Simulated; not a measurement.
# O2Pa2Br6, a composed functional: a self-consistent calculation at fixed positions

Program: an electronic-structure code (development build), plane waves with its own PAW datasets. The cell matches entry 2106490 of the Crystallography Open Database, at 1.039 times its volume per atom.

## Input

Lengths are in Å, energies in eV and positions fractional. Keys for the starting density, mixing and convergence are left out.

```yaml
crystal:
  lattice:
    - [0.0, 3.92055, 0.0]
    - [8.563732, -1.960275, 0.0]
    - [3.795266, 0.0, -8.658186]
  atoms:
    - { symbol: O, position: [0.731, 0.462, 0.579] }
    - { symbol: O, position: [0.269, 0.538, 0.421] }
    - { symbol: Pa, position: [0.196, 0.392, 0.6849] }
    - { symbol: Pa, position: [0.804, 0.608, 0.3151] }
    - { symbol: Br, position: [0.33, 0.66, 0.7505] }
    - { symbol: Br, position: [0.67, 0.34, 0.2495] }
    - { symbol: Br, position: [0.6169, 0.2338, 0.9341] }
    - { symbol: Br, position: [0.3831, 0.7662, 0.0659] }
    - { symbol: Br, position: [0.0479, 0.0958, 0.6497] }
    - { symbol: Br, position: [0.9521, 0.9042, 0.3503] }
kpoints:
  mp_grid: { grid: [3, 2, 1], shift: [0, 0, 0] }
magnetization:
  spin_polarized: false
scf:
  occupations: { method: fermi_dirac, width: 0.0157 }
hamiltonian:
  pseudopotentials: { kind: paw }
  xc: { preset: r2scan0, exx: 0.383 }
basis:
  ecutwfc: 500
```

## Result

The hybrid ran on the mesh above. Its free energy and density were then corrected to a 5×3×2 mesh, by adding the change that an r2SCAN run showed between the two meshes.

- Free energy: -45208.0205 eV per cell, -4520.8020 eV per atom (its zero depends on the PAW datasets)
- Valence electrons: 80
- k-points at the start of the run: 4
- Spin: not polarised

Electrons near each atom are the smooth valence density's integral over a sphere (radii in Å: O 0.95, Pa 1.40, Br 1.40). The spheres may overlap, only waves up to 11 Å⁻¹ are summed, and the values aren't ionic charges.

| Atom | Electrons |
|---|---|
| O 1 | 5.88 |
| O 2 | 5.88 |
| Pa 3 | 9.58 |
| Pa 4 | 9.58 |
| Br 5 | 6.16 |
| Br 6 | 6.16 |
| Br 7 | 6.13 |
| Br 8 | 6.13 |
| Br 9 | 6.12 |
| Br 10 | 6.12 |

Long-wave Fourier components of the smooth valence density, as its integral over the cell times exp(-iG·r), in electrons:

| h k l | d, Å | Re | Im |
|---|---|---|---|
| 0 0 1 | 8.658 | -14.9 | 0.00 |
| 0 1 0 | 7.843 | -23.0 | 0.00 |
| 0 1 1 | 7.501 | 25.0 | 0.00 |
| 0 1 -1 | 4.914 | -0.52 | 0.00 |
| 0 1 2 | 4.664 | -1.44 | 0.00 |
| 0 0 2 | 4.329 | -10.1 | 0.00 |
| 0 2 1 | 4.275 | -18.6 | 0.00 |
| 0 2 0 | 3.922 | 3.29 | 0.00 |
| 1 0 0 | 3.804 | 0.85 | 0.00 |
| 1 -1 0 | 3.804 | 0.85 | 0.00 |
| 0 2 2 | 3.751 | 7.11 | 0.00 |
| 1 0 1 | 3.614 | 2.05 | 0.00 |
| 1 -1 -1 | 3.614 | 2.05 | 0.00 |
| 1 -1 1 | 3.364 | -19.6 | 0.00 |

This state isn't known to be the ground state.
